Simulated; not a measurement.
# Na6O5Pb, a composed functional: a self-consistent calculation at fixed positions

Program: an electronic-structure code (development build), plane waves with its own PAW datasets. The cell is a slab in vacuum. It was generated, and needn't be a real material.

## Input

Lengths are in Å, energies in eV and positions fractional. Keys for the starting density, mixing and convergence are left out.

```yaml
crystal:
  lattice:
    - [6.320375, 0.0, 0.0]
    - [-1.579049, 6.035096, 0.0]
    - [0.0, 0.0, 20.98764136]
  atoms:
    - { symbol: Na, position: [0.3197, 0.20357, 0.58089805] }
    - { symbol: Na, position: [0.736171, 0.663698, 0.58766242] }
    - { symbol: Na, position: [0.131168, 0.284232, 0.45995118] }
    - { symbol: Na, position: [0.716757, 0.885061, 0.4598359] }
    - { symbol: O, position: [0.498309, 0.05523, 0.53540578] }
    - { symbol: O, position: [0.077023, 0.927844, 0.59499975] }
    - { symbol: O, position: [0.93561, 0.464865, 0.51485656] }
    - { symbol: O, position: [0.391151, 0.571558, 0.47594296] }
    - { symbol: O, position: [0.016221, 0.940055, 0.40500025] }
    - { symbol: Na, position: [0.635153, 0.391092, 0.47146767] }
    - { symbol: Na, position: [0.842587, 0.159954, 0.59166209] }
    - { symbol: Pb, position: [0.226333, 0.691366, 0.54051754] }
kpoints:
  mp_grid: { grid: [3, 3, 1], shift: [0.5, 0.5, 0.0] }
magnetization:
  spin_polarized: false
scf:
  occupations: { method: gaussian, width: 0.0359 }
  lower_state_search: "off"
hamiltonian:
  pseudopotentials: { kind: paw }
  xc: { exchange: pbe, correlation: lda }
efield:
  axis: 3
  dipole_correction: true
basis:
  ecutwfc: 420
```

## Result

- Free energy: -23865.1801 eV per cell, -1988.7650 eV per atom (its zero depends on the PAW datasets)
- Energy extrapolated to zero smearing: -23865.1707 eV per cell
- Valence electrons: 98
- k-points at the start of the run: 5
- Spin: not polarised

Electrons near each atom are the smooth valence density's integral over a sphere (radii in Å: Na 1.40, O 0.95, Pb 1.40). The spheres may overlap, only waves up to 11 Å⁻¹ are summed, and the values aren't ionic charges.

| Atom | Electrons |
|---|---|
| Na 1 | 8.94 |
| Na 2 | 8.27 |
| Na 3 | 8.52 |
| Na 4 | 8.36 |
| O 5 | 5.58 |
| O 6 | 5.57 |
| O 7 | 5.66 |
| O 8 | 5.68 |
| O 9 | 5.36 |
| Na 10 | 8.58 |
| Na 11 | 8.34 |
| Pb 12 | 12.22 |

Long-wave Fourier components of the smooth valence density, as the integral over the cell of the density times exp(-iG·r), in electrons:

| h k l | d, Å | Re | Im |
|---|---|---|---|
| 0 0 1 | 20.988 | -89.8 | 12.1 |
| 0 0 2 | 10.494 | 67.9 | -19.8 |
| 0 0 3 | 6.996 | -39.3 | 20.3 |
| 1 0 0 | 6.114 | 6.66 | -0.93 |
| 0 1 0 | 6.035 | 1.97 | -0.36 |
| 1 0 1 | 5.870 | -3.91 | 1.61 |
| 1 0 -1 | 5.870 | -5.14 | 0.93 |
| 0 1 1 | 5.800 | 0.60 | 2.21 |
| 0 1 -1 | 5.800 | -0.04 | -1.30 |
| 1 0 2 | 5.283 | -2.75 | -2.70 |
| 1 0 -2 | 5.283 | 0.95 | -1.57 |
| 0 0 4 | 5.247 | 12.0 | -13.6 |
| 0 1 2 | 5.232 | -6.09 | -3.74 |
| 0 1 -2 | 5.232 | -6.03 | 2.48 |

This state isn't known to be the ground state.
